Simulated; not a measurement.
# Y2O8Ta2, a composed functional: a self-consistent calculation at fixed positions

Program: an electronic-structure code (development build), plane waves with its own PAW datasets. The cell is strained, with displaced atoms. It was generated, and needn't be a real material.

## Input

Lengths are in Å, energies in eV and positions fractional. Keys for the starting density, mixing and convergence are left out.

```yaml
crystal:
  lattice:
    - [5.268448, -0.030015, -0.010887]
    - [-0.030881, 5.343752, 0.147352]
    - [-0.581384, 0.140539, 5.073148]
  atoms:
    - { symbol: "Y", position: [0.237676, 0.74632, 0.00015] }
    - { symbol: "Y", position: [0.759874, 0.24733, 0.982352] }
    - { symbol: O, position: [0.488397, 0.447778, 0.28024] }
    - { symbol: O, position: [0.023741, 0.451539, 0.740197] }
    - { symbol: O, position: [0.510331, 0.570615, 0.734244] }
    - { symbol: O, position: [0.991738, 0.559687, 0.258279] }
    - { symbol: Ta, position: [0.249974, 0.301552, 0.492692] }
    - { symbol: Ta, position: [0.747499, 0.689112, 0.474393] }
    - { symbol: O, position: [0.103089, 0.080783, 0.265483] }
    - { symbol: O, position: [0.40869, 0.081749, 0.756362] }
    - { symbol: O, position: [0.890895, 0.921891, 0.73004] }
    - { symbol: O, position: [0.595161, 0.939995, 0.258725] }
kpoints:
  mp_grid: { grid: [4, 4, 4], shift: [0.5, 0.0, 0.0] }
magnetization:
  spin_polarized: false
scf:
  occupations: { method: fermi_dirac }
  lower_state_search: "off"
hamiltonian:
  pseudopotentials: { kind: paw }
  xc:
    exchange: { pbe: { weight: 1.0, kappa: 0.454, mu: 0.2799 } }
    correlation: pbe
basis:
  ecutwfc: 420
```

## Result

- Free energy: -32287.9712 eV per cell, -2690.6643 eV per atom (its zero depends on the PAW datasets)
- Energy extrapolated to zero smearing: -32287.9712 eV per cell
- Valence electrons: 96
- k-points at the start of the run: 32
- Spin: not polarised

Electrons near each atom are the smooth valence density's integral over a sphere (radii in Å: Y 1.40, O 0.95, Ta 1.40). The spheres may overlap, only waves up to 11 Å⁻¹ are summed, and the values aren't ionic charges.

| Atom | Electrons |
|---|---|
| Y 1 | 9.03 |
| Y 2 | 9.00 |
| O 3 | 5.87 |
| O 4 | 5.82 |
| O 5 | 5.78 |
| O 6 | 5.87 |
| Ta 7 | 12.26 |
| Ta 8 | 12.11 |
| O 9 | 5.82 |
| O 10 | 5.80 |
| O 11 | 5.74 |
| O 12 | 5.81 |

Long-wave Fourier components of the smooth valence density, as the integral over the cell of the density times exp(-iG·r), in electrons:

| h k l | d, Å | Re | Im |
|---|---|---|---|
| 0 1 0 | 5.338 | -7.76 | 0.02 |
| 1 0 0 | 5.233 | 0.40 | -0.30 |
| 0 0 1 | 5.066 | -6.72 | -0.91 |
| 1 0 -1 | 3.870 | 1.27 | 0.05 |
| 0 1 1 | 3.779 | 6.90 | 0.47 |
| 1 -1 0 | 3.746 | 7.25 | 0.58 |
| 1 1 0 | 3.727 | -8.67 | 1.00 |
| 0 1 -1 | 3.578 | 5.33 | -0.23 |
| 1 0 1 | 3.446 | 0.88 | -0.50 |
| 1 -1 -1 | 3.203 | -25.2 | 1.55 |
| 1 1 -1 | 3.068 | 23.2 | -0.93 |
| 1 1 1 | 2.941 | 19.7 | 1.61 |
| 1 -1 1 | 2.852 | -23.6 | -1.45 |
| 0 2 0 | 2.669 | 4.48 | -2.80 |

This state isn't known to be the ground state.
